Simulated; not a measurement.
# Cu4Br4Ga2, a composed functional: a self-consistent calculation at fixed positions

Program: an electronic-structure code (development build), plane waves with its own PAW datasets. The cell is a known structure type with other elements put in, at an estimated volume. It was generated, and needn't be a real material.

## Input

Lengths are in Å, energies in eV and positions fractional. Keys for the starting density, mixing and convergence are left out.

```yaml
crystal:
  lattice:
    - [-4.064795, 5.222776, 0.0]
    - [4.064795, 0.0, 5.278884]
    - [4.064795, 5.222776, 0.0]
  atoms:
    - { symbol: Cu, position: [0.5, 0.0, 0.5] }
    - { symbol: Cu, position: [0.5, 0.0, 0.0] }
    - { symbol: Cu, position: [0.0, 0.5, 0.5] }
    - { symbol: Cu, position: [0.5, 0.5, 0.5] }
    - { symbol: Br, position: [0.32431, 0.64862, 0.92569] }
    - { symbol: Br, position: [0.92569, 0.85138, 0.32431] }
    - { symbol: Br, position: [0.67569, 0.35138, 0.07431] }
    - { symbol: Br, position: [0.07431, 0.14862, 0.67569] }
    - { symbol: Ga, position: [0.625, 0.25, 0.625] }
    - { symbol: Ga, position: [0.375, 0.75, 0.375] }
kpoints:
  mp_grid: { grid: [4, 4, 4], shift: [0.5, 0.5, 0.5] }
magnetization:
  spin_polarized: false
scf:
  occupations: { method: cold, width: 0.2737 }
  lower_state_search: "off"
hamiltonian:
  pseudopotentials: { kind: paw }
  xc: { exchange: r2scan, correlation: pbe }
basis:
  ecutwfc: 500
```

## Result

- Free energy: -45266.8329 eV per cell, -4526.6833 eV per atom (its zero depends on the PAW datasets)
- Energy extrapolated to zero smearing: -45266.8342 eV per cell
- Valence electrons: 130
- k-points at the start of the run: 15
- Spin: not polarised

Electrons near each atom are the smooth valence density's integral over a sphere (radii in Å: Cu 1.40, Br 1.40, Ga 1.40). The spheres may overlap, only waves up to 11 Å⁻¹ are summed, and the values aren't ionic charges.

| Atom | Electrons |
|---|---|
| Cu 1 | 18.83 |
| Cu 2 | 18.83 |
| Cu 3 | 18.83 |
| Cu 4 | 18.83 |
| Br 5 | 6.07 |
| Br 6 | 6.07 |
| Br 7 | 6.07 |
| Br 8 | 6.07 |
| Ga 9 | 12.88 |
| Ga 10 | 12.88 |

Long-wave Fourier components of the smooth valence density, as its integral over the cell times exp(-iG·r), in electrons:

| h k l | d, Å | Re | Im |
|---|---|---|---|
| 0 0 1 | 5.483 | -45.9 | 0.00 |
| 0 1 1 | 5.483 | 45.9 | 0.00 |
| 1 0 0 | 5.483 | -45.9 | 0.00 |
| 1 -1 0 | 5.483 | -45.9 | 0.00 |
| 1 1 1 | 3.713 | -7.51 | 0.00 |
| 1 -1 1 | 3.713 | 7.51 | 0.00 |
| 1 -2 -1 | 3.221 | -8.60 | 0.00 |
| 1 0 -1 | 3.221 | 8.60 | 0.00 |
| 0 1 2 | 3.208 | -31.5 | 0.00 |
| 2 -1 0 | 3.208 | 31.5 | 0.00 |
| 0 1 -1 | 3.086 | 9.48 | 0.00 |
| 0 2 1 | 3.086 | -9.48 | 0.00 |
| 1 1 0 | 3.086 | -9.48 | 0.00 |
| 1 -2 0 | 3.086 | -9.48 | 0.00 |

This state isn't known to be the ground state.
